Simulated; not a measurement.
# BiTl2NaS6, PBE: a self-consistent calculation at fixed positions

Program: an electronic-structure code (development build), plane waves with its own PAW datasets. The cell is a known structure type with other elements put in, at an estimated volume. It was generated, and needn't be a real material.

## Input

Lengths are in Å, energies in eV and positions fractional. Keys for the starting density, mixing and convergence are left out.

```yaml
crystal:
  lattice:
    - [0.0, 4.708481, 4.708481]
    - [4.708481, 0.0, 4.708481]
    - [4.708481, 4.708481, 0.0]
  atoms:
    - { symbol: Bi, position: [0.0, 0.0, 0.0] }
    - { symbol: Tl, position: [0.25, 0.25, 0.25] }
    - { symbol: Tl, position: [0.75, 0.75, 0.75] }
    - { symbol: Na, position: [0.5, 0.5, 0.5] }
    - { symbol: S, position: [0.76, 0.24, 0.24] }
    - { symbol: S, position: [0.24, 0.76, 0.24] }
    - { symbol: S, position: [0.24, 0.76, 0.76] }
    - { symbol: S, position: [0.76, 0.24, 0.76] }
    - { symbol: S, position: [0.24, 0.24, 0.76] }
    - { symbol: S, position: [0.76, 0.76, 0.24] }
kpoints:
  mp_grid: { grid: [4, 4, 4], shift: [0.0, 0.0, 0.0] }
magnetization:
  spin_polarized: false
scf:
  occupations: { method: fermi_dirac }
  lower_state_search: "off"
hamiltonian:
  pseudopotentials: { kind: paw }
  xc: pbe
basis:
  ecutwfc: 420
```

## Result

- Free energy: -42176.3335 eV per cell, -4217.6333 eV per atom (its zero depends on the PAW datasets)
- Energy extrapolated to zero smearing: -42176.1960 eV per cell
- Valence electrons: 86
- k-points at the start of the run: 8
- Spin: not polarised

Electrons near each atom are the smooth valence density's integral over a sphere (radii in Å: Bi 1.40, Tl 1.40, Na 1.40, S 1.32). The spheres may overlap, only waves up to 11 Å⁻¹ are summed, and the values aren't ionic charges.

| Atom | Electrons |
|---|---|
| Bi 1 | 13.86 |
| Tl 2 | 11.13 |
| Tl 3 | 11.13 |
| Na 4 | 8.87 |
| S 5 | 5.38 |
| S 6 | 5.38 |
| S 7 | 5.38 |
| S 8 | 5.38 |
| S 9 | 5.38 |
| S 10 | 5.38 |

Long-wave Fourier components of the smooth valence density, as its integral over the cell times exp(-iG·r), in electrons:

| h k l | d, Å | Re | Im |
|---|---|---|---|
| 0 0 1 | 5.437 | 5.67 | 0.00 |
| 0 1 0 | 5.437 | 5.67 | 0.00 |
| 1 0 0 | 5.437 | 5.67 | 0.00 |
| 1 1 1 | 5.437 | 5.67 | 0.00 |
| 0 1 1 | 4.708 | 7.96 | 0.00 |
| 1 0 1 | 4.708 | 7.96 | 0.00 |
| 1 1 0 | 4.708 | 7.96 | 0.00 |
| 0 1 -1 | 3.329 | 24.8 | 0.00 |
| 1 0 -1 | 3.329 | 24.8 | 0.00 |
| 1 1 2 | 3.329 | 24.8 | 0.00 |
| 1 2 1 | 3.329 | 24.8 | 0.00 |
| 1 -1 0 | 3.329 | 24.8 | 0.00 |
| 2 1 1 | 3.329 | 24.8 | 0.00 |
| 0 1 2 | 2.839 | 0.59 | 0.00 |

This state isn't known to be the ground state.
